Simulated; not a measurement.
# Ir2Si2La, r2SCAN +U: a self-consistent calculation at fixed positions

Program: an electronic-structure code (development build), plane waves with its own PAW datasets. The cell is a known structure type with other elements put in, then strained and with its atoms displaced. It was generated, and needn't be a real material.

## Input

Lengths are in Å, energies in eV and positions fractional. Keys for the starting density, mixing and convergence are left out.

```yaml
crystal:
  lattice:
    - [0.060937, 4.126696, -0.023951]
    - [4.154865, 0.060937, -0.011762]
    - [2.12157, 2.121649, -4.783022]
  atoms:
    - { symbol: Ir, position: [0.75675, 0.239376, 0.499498] }
    - { symbol: Ir, position: [0.25659, 0.718906, 0.522463] }
    - { symbol: Si, position: [0.348396, 0.360323, 0.277798] }
    - { symbol: Si, position: [0.636815, 0.623858, 0.747686] }
    - { symbol: La, position: [0.97195, 0.996839, 0.996088] }
kpoints:
  mp_grid: { grid: [5, 5, 4], shift: [0.0, 0.0, 0.0] }
magnetization:
  spin_polarized: false
scf:
  occupations: { method: fermi_dirac }
  lower_state_search: "off"
hamiltonian:
  pseudopotentials: { kind: paw }
  xc: r2scan
  hubbard:
    projectors: all-electron-ortho-atomic
    sites: [{ species: La, l: d, u_eff: 1.34 }]
basis:
  ecutwfc: 500
```

## Result

- Free energy: -31443.7481 eV per cell, -6288.7496 eV per atom (its zero depends on the PAW datasets)
- Energy extrapolated to zero smearing: -31443.7059 eV per cell
- Valence electrons: 53
- k-points at the start of the run: 51
- Spin: not polarised

Electrons near each atom are the smooth valence density's integral over a sphere (radii in Å: Ir 1.40, Si 1.40, La 1.40). The spheres may overlap, only waves up to 11 Å⁻¹ are summed, and the values aren't ionic charges.

| Atom | Electrons |
|---|---|
| Ir 1 | 16.48 |
| Ir 2 | 16.48 |
| Si 3 | 4.28 |
| Si 4 | 4.25 |
| La 5 | 8.33 |

Eigenvalues of the Hubbard occupation matrices (for one spin):

- La 5 5d: 0.16 0.18 0.27 0.28 0.30

Long-wave Fourier components of the smooth valence density, as its integral over the cell times exp(-iG·r), in electrons:

| h k l | d, Å | Re | Im |
|---|---|---|---|
| 0 0 1 | 4.765 | -20.4 | 2.09 |
| 0 1 1 | 3.815 | 2.99 | 0.32 |
| 1 0 1 | 3.802 | 4.61 | 1.04 |
| 0 1 0 | 3.800 | 1.60 | -0.22 |
| 1 0 0 | 3.770 | 3.31 | 0.90 |
| 1 1 1 | 2.971 | -13.9 | 0.49 |
| 1 -1 0 | 2.885 | -13.4 | 3.94 |
| 1 1 2 | 2.535 | 19.1 | -0.13 |
| 1 0 2 | 2.531 | 1.32 | 0.97 |
| 0 1 2 | 2.530 | 5.08 | 0.07 |
| 0 1 -1 | 2.517 | 5.89 | 0.55 |
| 1 1 0 | 2.507 | 18.7 | 1.95 |
| 1 0 -1 | 2.503 | 2.46 | 0.52 |
| 1 -1 1 | 2.473 | 17.9 | -3.36 |

This state isn't known to be the ground state.
